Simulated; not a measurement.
# La2O12Ba4Os2, r2SCAN: a self-consistent calculation at fixed positions

Program: an electronic-structure code (development build), plane waves with its own PAW datasets. The cell is a slab in vacuum. It was generated, and needn't be a real material.

## Input

Lengths are in Å, energies in eV and positions fractional. Keys for the starting density, mixing and convergence are left out.

```yaml
crystal:
  lattice:
    - [6.019972, 0.0, 0.0]
    - [-0.071718, 8.470343, 0.0]
    - [0.0, 0.0, 21.21930973]
  atoms:
    - { symbol: La, position: [0.117514, 0.613761, 0.46679843] }
    - { symbol: La, position: [0.615493, 0.110812, 0.61019114] }
    - { symbol: O, position: [0.092633, 0.882462, 0.47426932] }
    - { symbol: O, position: [0.58861, 0.379042, 0.61717248] }
    - { symbol: O, position: [0.131604, 0.337544, 0.46103612] }
    - { symbol: O, position: [0.632666, 0.832313, 0.6035267] }
    - { symbol: O, position: [0.914418, 0.103793, 0.39496997] }
    - { symbol: O, position: [0.405668, 0.601318, 0.53867265] }
    - { symbol: O, position: [0.820458, 0.621688, 0.39656414] }
    - { symbol: O, position: [0.32118, 0.113157, 0.54191577] }
    - { symbol: Ba, position: [0.621207, 0.858344, 0.46942163] }
    - { symbol: Ba, position: [0.11923, 0.354341, 0.6135674] }
    - { symbol: Ba, position: [0.61334, 0.36115, 0.46553987] }
    - { symbol: Ba, position: [0.107173, 0.857756, 0.60858241] }
    - { symbol: Os, position: [0.110298, 0.112944, 0.46610432] }
    - { symbol: Os, position: [0.607433, 0.612765, 0.6126084] }
    - { symbol: O, position: [0.362921, 0.099996, 0.4062089] }
    - { symbol: O, position: [0.86224, 0.589682, 0.55520929] }
    - { symbol: O, position: [0.366205, 0.63372, 0.38282752] }
    - { symbol: O, position: [0.872882, 0.128747, 0.52542627] }
kpoints:
  mp_grid: { grid: [3, 2, 1], shift: [0.0, 0.0, 0.0] }
magnetization:
  spin_polarized: false
scf:
  occupations: { method: fermi_dirac }
hamiltonian:
  pseudopotentials: { kind: paw }
  xc: r2scan
basis:
  ecutwfc: 500
```

## Result

- Free energy: -66008.8336 eV per cell, -3300.4417 eV per atom (its zero depends on the PAW datasets)
- Energy extrapolated to zero smearing: -66008.4999 eV per cell
- Valence electrons: 166
- k-points at the start of the run: 4
- Spin: not polarised

Electrons near each atom are the smooth valence density's integral over a sphere (radii in Å: La 1.40, O 0.95, Ba 1.40, Os 1.40). The spheres may overlap, only waves up to 11 Å⁻¹ are summed, and the values aren't ionic charges.

| Atom | Electrons |
|---|---|
| La 1 | 8.43 |
| La 2 | 8.37 |
| O 3 | 5.72 |
| O 4 | 5.70 |
| O 5 | 5.71 |
| O 6 | 5.75 |
| O 7 | 5.50 |
| O 8 | 5.67 |
| O 9 | 5.44 |
| O 10 | 5.71 |
| Ba 11 | 7.33 |
| Ba 12 | 7.33 |
| Ba 13 | 7.31 |
| Ba 14 | 7.33 |
| Os 15 | 15.49 |
| Os 16 | 15.26 |
| O 17 | 5.51 |
| O 18 | 5.67 |
| O 19 | 5.38 |
| O 20 | 5.75 |

Long-wave Fourier components of the smooth valence density, as the integral over the cell of the density times exp(-iG·r), in electrons:

| h k l | d, Å | Re | Im |
|---|---|---|---|
| 0 0 1 | 21.219 | -143 | 16.2 |
| 0 0 2 | 10.610 | 85.8 | -20.2 |
| 0 1 0 | 8.470 | -0.20 | 0.40 |
| 0 1 1 | 7.867 | -4.59 | -4.83 |
| 0 1 -1 | 7.867 | 1.05 | 6.78 |
| 0 0 3 | 7.073 | -22.9 | 9.21 |
| 0 1 2 | 6.620 | 12.0 | 5.09 |
| 0 1 -2 | 6.620 | 0.79 | -13.8 |
| 1 0 0 | 6.020 | -0.09 | -0.34 |
| 1 0 1 | 5.791 | -13.5 | -9.50 |
| 1 0 -1 | 5.791 | 7.23 | 14.8 |
| 0 1 3 | 5.429 | -18.5 | -1.91 |
| 0 1 -3 | 5.429 | -2.80 | 17.6 |
| 0 0 4 | 5.305 | -19.7 | 9.41 |

This state isn't known to be the ground state.
